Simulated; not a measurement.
# N2Lu2Cu2Te6B, PBE: a self-consistent calculation at fixed positions

Program: an electronic-structure code (development build), plane waves with its own PAW datasets. The cell is a crystal's, with a point defect. It was generated, and needn't be a real material.

## Input

Lengths are in Å, energies in eV and positions fractional. Keys for the starting density, mixing and convergence are left out.

```yaml
crystal:
  lattice:
    - [4.165894, 0.022827, 0.078077]
    - [2.044967, -7.075694, 0.148145]
    - [-0.202159, 0.169795, -10.733146]
  atoms:
    - { symbol: "N", position: [0.751047, 0.487522, 0.75215] }
    - { symbol: "N", position: [0.279903, 0.497213, 0.249538] }
    - { symbol: Lu, position: [0.004051, 0.985729, 0.013338] }
    - { symbol: Lu, position: [0.992533, 0.009726, 0.506643] }
    - { symbol: Cu, position: [0.465398, 0.056509, 0.742249] }
    - { symbol: Cu, position: [0.513387, 0.948673, 0.257553] }
    - { symbol: Te, position: [0.073595, 0.846073, 0.751211] }
    - { symbol: Te, position: [0.903912, 0.161393, 0.248175] }
    - { symbol: Te, position: [0.402589, 0.291545, 0.930324] }
    - { symbol: Te, position: [0.610261, 0.730975, 0.44075] }
    - { symbol: Te, position: [0.62044, 0.717284, 0.07296] }
    - { symbol: Te, position: [0.382285, 0.28687, 0.557554] }
    - { symbol: B, position: [0.456139, 0.376335, 0.371626] }
kpoints:
  mp_grid: { grid: [5, 3, 2], shift: [0.5, 0.5, 0.0] }
magnetization:
  spin_polarized: false
scf:
  occupations: { method: methfessel_paxton, width: 0.0267 }
  lower_state_search: "off"
hamiltonian:
  pseudopotentials: { kind: paw }
  xc: pbe
total_charge: -1
basis:
  ecutwfc: 420
```

## Result

- Free energy: -85503.7432 eV per cell, -6577.2110 eV per atom (its zero depends on the PAW datasets)
- Energy extrapolated to zero smearing: -85503.7432 eV per cell
- Valence electrons: 198
- k-points at the start of the run: 16
- Spin: not polarised

Electrons near each atom are the smooth valence density's integral over a sphere (radii in Å: N 1.02, Lu 1.40, Cu 1.40, Te 1.40, B 1.15). The spheres may overlap, only waves up to 11 Å⁻¹ are summed, and the values aren't ionic charges.

| Atom | Electrons |
|---|---|
| N 1 | 4.16 |
| N 2 | 4.47 |
| Lu 3 | 22.97 |
| Lu 4 | 23.00 |
| Cu 5 | 18.63 |
| Cu 6 | 18.71 |
| Te 7 | 14.22 |
| Te 8 | 14.29 |
| Te 9 | 14.05 |
| Te 10 | 14.18 |
| Te 11 | 14.19 |
| Te 12 | 14.29 |
| B 13 | 2.73 |

Long-wave Fourier components of the smooth valence density, as its integral over the cell times exp(-iG·r), in electrons:

| h k l | d, Å | Re | Im |
|---|---|---|---|
| 0 0 1 | 10.723 | -4.34 | -3.46 |
| 0 1 0 | 7.084 | 72.4 | -1.88 |
| 0 1 -1 | 5.998 | -11.1 | 4.37 |
| 0 1 1 | 5.827 | 7.56 | 4.14 |
| 0 0 2 | 5.362 | 9.22 | -3.37 |
| 0 1 -2 | 4.342 | -4.86 | 7.73 |
| 0 1 2 | 4.212 | 0.31 | -4.49 |
| 1 0 0 | 4.007 | -10.4 | 0.15 |
| 1 1 0 | 3.982 | 8.21 | 3.28 |
| 1 1 -1 | 3.789 | 25.3 | 2.33 |
| 1 0 -1 | 3.788 | -16.3 | -1.59 |
| 1 0 1 | 3.720 | 21.9 | 2.75 |
| 1 1 1 | 3.679 | -18.9 | -0.14 |
| 0 0 3 | 3.575 | -0.56 | -3.67 |

This state isn't known to be the ground state.
